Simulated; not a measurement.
# LuTl3, PBE: a self-consistent calculation at fixed positions

Program: an electronic-structure code (development build), plane waves with its own PAW datasets. The cell is strained, with displaced atoms. It was generated, and needn't be a real material.

## Input

Lengths are in Å, energies in eV and positions fractional. Keys for the starting density, mixing and convergence are left out.

```yaml
crystal:
  lattice:
    - [4.629196, 0.000811, 0.000403]
    - [0.000811, 4.629086, -0.001864]
    - [0.000403, -0.001864, 4.629944]
  atoms:
    - { symbol: Lu, position: [0.072567, 0.972402, 0.948257] }
    - { symbol: Tl, position: [0.967168, 0.559809, 0.504676] }
    - { symbol: Tl, position: [0.492842, 0.059422, 0.47572] }
    - { symbol: Tl, position: [0.48844, 0.446508, 0.965229] }
kpoints:
  mp_grid: { grid: [4, 4, 4], shift: [0.5, 0.5, 0.5] }
magnetization:
  spin_polarized: false
scf:
  occupations: { method: fermi_dirac }
  lower_state_search: "off"
hamiltonian:
  pseudopotentials: { kind: paw }
  xc: pbe
basis:
  ecutwfc: 420
```

## Result

- Free energy: -49064.3586 eV per cell, -12266.0896 eV per atom (its zero depends on the PAW datasets)
- Energy extrapolated to zero smearing: -49064.3275 eV per cell
- Valence electrons: 64
- k-points at the start of the run: 32
- Spin: not polarised

Electrons near each atom are the smooth valence density's integral over a sphere (radii in Å: Lu 1.40, Tl 1.40). The spheres may overlap, only waves up to 11 Å⁻¹ are summed, and the values aren't ionic charges.

| Atom | Electrons |
|---|---|
| Lu 1 | 22.89 |
| Tl 2 | 11.40 |
| Tl 3 | 11.43 |
| Tl 4 | 11.44 |

Long-wave Fourier components of the smooth valence density, as its integral over the cell times exp(-iG·r), in electrons:

| h k l | d, Å | Re | Im |
|---|---|---|---|
| 0 0 1 | 4.630 | 9.89 | 7.57 |
| 1 0 0 | 4.629 | 8.78 | -8.35 |
| 0 1 0 | 4.629 | 11.3 | 0.44 |
| 0 1 -1 | 3.275 | 10.8 | -2.38 |
| 1 0 1 | 3.274 | 10.5 | -4.37 |
| 1 1 0 | 3.274 | 9.52 | 1.67 |
| 1 0 -1 | 3.273 | 5.36 | -14.2 |
| 1 -1 0 | 3.273 | 8.55 | -19.8 |
| 0 1 1 | 3.272 | 8.85 | 3.31 |
| 1 1 -1 | 2.674 | 30.2 | -11.6 |
| 1 -1 1 | 2.673 | 31.4 | 1.37 |
| 1 1 1 | 2.672 | 32.5 | 1.96 |
| 1 -1 -1 | 2.672 | 25.2 | -10.7 |
| 0 0 2 | 2.315 | 25.3 | 11.9 |

This state isn't known to be the ground state.
